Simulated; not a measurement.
# F6Ti2, PBE +U with spin-orbit coupling: a self-consistent calculation at fixed positions

Program: an electronic-structure code (development build), plane waves with its own PAW datasets. The cell is strained, with displaced atoms. It was generated, and needn't be a real material. It carries a charge of -2 e.

## Input

Lengths are in Å, energies in eV and positions fractional. Keys for the starting density, mixing and convergence are left out.

```yaml
crystal:
  lattice:
    - [5.527471, -0.009627, -0.008003]
    - [-2.773212, 1.611103, 4.684479]
    - [-2.755398, -4.785481, -0.005858]
  atoms:
    - { symbol: F, position: [0.052127, 0.737172, 0.240703] }
    - { symbol: F, position: [0.928455, 0.748354, 0.67379] }
    - { symbol: F, position: [0.488976, 0.750149, 0.806443] }
    - { symbol: F, position: [0.950797, 0.249512, 0.772493] }
    - { symbol: F, position: [0.051034, 0.243338, 0.310298] }
    - { symbol: F, position: [0.50371, 0.249177, 0.187073] }
    - { symbol: Ti, position: [0.001755, 0.995858, 0.993735], spin: 1, spin_axis: [-0.49898, -0.86661, -0.00106] }
    - { symbol: Ti, position: [0.012048, 0.513536, 0.516479], spin: -1, spin_axis: [-0.49898, -0.86661, -0.00106] }
kpoints:
  mp_grid: { grid: [5, 4, 4], shift: [0.5, 0.0, 0.0] }
magnetization:
  noncollinear: true
  spin_orbit: true
scf:
  occupations: { method: fermi_dirac }
hamiltonian:
  pseudopotentials: { kind: paw_fr }
  xc: pbe
  hubbard:
    sites: [{ species: Ti, l: d, u_eff: 1.94 }]
    projectors: all-electron-ortho-atomic
total_charge: -2
basis:
  ecutwfc: 420
```

## Result

- Free energy: -9844.9589 eV per cell, -1230.6199 eV per atom (its zero depends on the PAW datasets)
- Energy extrapolated to zero smearing: -9844.9563 eV per cell
- Valence electrons: 68
- k-points at the start of the run: 80
- Spin: spinor wavefunctions
- Total spin moment of the cell: about (-0.4, 0.2, 0.0) μB

Electrons near each atom are the smooth valence density's integral over a sphere (radii in Å: F 0.96, Ti 1.40). The spheres may overlap, only waves up to 11 Å⁻¹ are summed, and the values aren't ionic charges. The spin moments are the program's own, under a smooth weight round each atom that overlaps its neighbours', so an atom can show some of a neighbour's spin and they needn't add up to the total.

| Atom | Electrons | Spin moment (x, y, z), μB |
|---|---|---|
| F 1 | 6.80 | 0.00, 0.05, 0.00 |
| F 2 | 6.82 | -0.02, 0.01, 0.00 |
| F 3 | 6.82 | -0.01, 0.03, 0.00 |
| F 4 | 6.81 | -0.02, 0.01, 0.00 |
| F 5 | 6.78 | -0.03, -0.01, 0.00 |
| F 6 | 6.80 | -0.04, -0.02, 0.00 |
| Ti 7 | 11.75 | -0.92, -1.18, -0.01 |
| Ti 8 | 11.82 | 0.59, 1.36, 0.01 |

Eigenvalues of the Hubbard occupation matrices (spin and orbital together):

- Ti 7 3d: 0.05 0.06 0.07 0.08 0.12 0.13 0.13 0.14 0.99 0.99
- Ti 8 3d: 0.05 0.06 0.07 0.08 0.12 0.12 0.13 0.14 0.98 0.99

Long-wave Fourier components of the smooth valence density, as the integral over the cell of the density times exp(-iG·r), in electrons:

| h k l | d, Å | Re | Im |
|---|---|---|---|
| 0 1 0 | 4.677 | -0.21 | 0.99 |
| 1 -1 0 | 4.544 | -0.16 | -0.02 |
| 0 0 1 | 4.528 | 0.71 | 1.06 |
| 1 0 -1 | 4.524 | -0.62 | -0.57 |
| 0 1 -1 | 3.964 | 27.9 | -1.46 |
| 1 -1 -1 | 3.951 | 27.5 | 0.36 |
| 1 0 0 | 3.950 | 28.4 | -0.42 |
| 1 -2 0 | 2.837 | 5.29 | 1.23 |
| 1 1 -1 | 2.828 | 5.10 | -0.93 |
| 0 1 1 | 2.825 | 5.04 | -1.85 |
| 1 -1 1 | 2.769 | 0.82 | 0.51 |
| 2 -1 -1 | 2.764 | 2.05 | -1.23 |
| 1 0 -2 | 2.761 | 2.57 | -0.19 |
| 0 2 -1 | 2.426 | 0.74 | 0.54 |

This state isn't known to be the ground state.
